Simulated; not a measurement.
# Sr2CoO4, RPBE +U with spin-orbit coupling: a self-consistent calculation at fixed positions

Program: an electronic-structure code (development build), plane waves with its own PAW datasets. The cell is a known structure type with other elements put in, at an estimated volume. It was generated, and needn't be a real material.

## Input

Lengths are in Å, energies in eV and positions fractional. Keys for the starting density, mixing and convergence are left out.

```yaml
crystal:
  lattice:
    - [0.0, 3.79488811, 0.0]
    - [3.79488811, 0.0, 0.0]
    - [1.89744456, 1.89744456, -6.2610146]
  atoms:
    - { symbol: Sr, position: [0.356, 0.356, 0.288] }
    - { symbol: Sr, position: [0.644, 0.644, 0.712] }
    - { symbol: Co, position: [0.0, 0.0, 0.0], spin: 3, spin_axis: [0.11042, 0.77442, -0.62296] }
    - { symbol: O, position: [0.5, 0.0, 0.0] }
    - { symbol: O, position: [0.0, 0.5, 0.0] }
    - { symbol: O, position: [0.157, 0.157, 0.686] }
    - { symbol: O, position: [0.843, 0.843, 0.314] }
kpoints:
  mp_grid: { grid: [5, 5, 3], shift: [0.5, 0.5, 0.0] }
magnetization:
  noncollinear: true
  spin_orbit: true
scf:
  occupations: { method: fermi_dirac }
hamiltonian:
  pseudopotentials: { kind: paw_fr }
  xc: rpbe
  hubbard:
    projectors: all-electron-ortho-atomic
    sites: [{ species: Co, l: d, u_eff: 6.82 }]
basis:
  ecutwfc: 420
```

## Result

- Free energy: -14511.4671 eV per cell, -2073.0667 eV per atom (its zero depends on the PAW datasets)
- Energy extrapolated to zero smearing: -14511.4043 eV per cell
- Valence electrons: 61
- k-points at the start of the run: 38
- Spin: spinor wavefunctions
- Total spin moment of the cell: about (0.7, 0.8, -0.1) μB

Electrons near each atom are the smooth valence density's integral over a sphere (radii in Å: Sr 1.40, Co 1.39, O 0.95). The spheres may overlap, only waves up to 11 Å⁻¹ are summed, and the values aren't ionic charges. The spin moments are the program's own, under a smooth weight round each atom that overlaps its neighbours', so an atom can show some of a neighbour's spin and they needn't add up to the total.

| Atom | Electrons | Spin moment (x, y, z), μB |
|---|---|---|
| Sr 1 | 8.15 | 0.00, 0.00, 0.00 |
| Sr 2 | 8.15 | 0.00, 0.00, 0.00 |
| Co 3 | 17.66 | 1.24, 1.48, -0.10 |
| O 4 | 5.70 | -0.04, -0.04, 0.01 |
| O 5 | 5.70 | -0.03, -0.04, 0.00 |
| O 6 | 5.62 | -0.10, -0.13, 0.01 |
| O 7 | 5.62 | -0.10, -0.13, 0.01 |

Eigenvalues of the Hubbard occupation matrices (spin and orbital together):

- Co 3 3d: 0.08 0.20 0.22 0.78 0.85 0.99 0.99 1.00 1.00 1.00

Long-wave Fourier components of the smooth valence density, as its integral over the cell times exp(-iG·r), in electrons:

| h k l | d, Å | Re | Im |
|---|---|---|---|
| 0 0 1 | 6.261 | 18.7 | 0.00 |
| 0 1 1 | 3.632 | 11.9 | 0.00 |
| 1 0 1 | 3.632 | 11.9 | 0.00 |
| 0 1 0 | 3.632 | 11.9 | 0.00 |
| 1 0 0 | 3.632 | 11.9 | 0.00 |
| 0 0 2 | 3.131 | 6.56 | 0.00 |
| 0 1 2 | 2.808 | 11.2 | 0.00 |
| 1 0 2 | 2.808 | 11.2 | 0.00 |
| 0 1 -1 | 2.808 | 11.2 | 0.00 |
| 1 0 -1 | 2.808 | 11.2 | 0.00 |
| 1 -1 0 | 2.683 | 19.8 | 0.00 |
| 1 1 1 | 2.683 | 19.8 | 0.00 |
| 1 1 2 | 2.466 | -1.45 | 0.00 |
| 1 -1 1 | 2.466 | -1.43 | 0.00 |

This state isn't known to be the ground state.
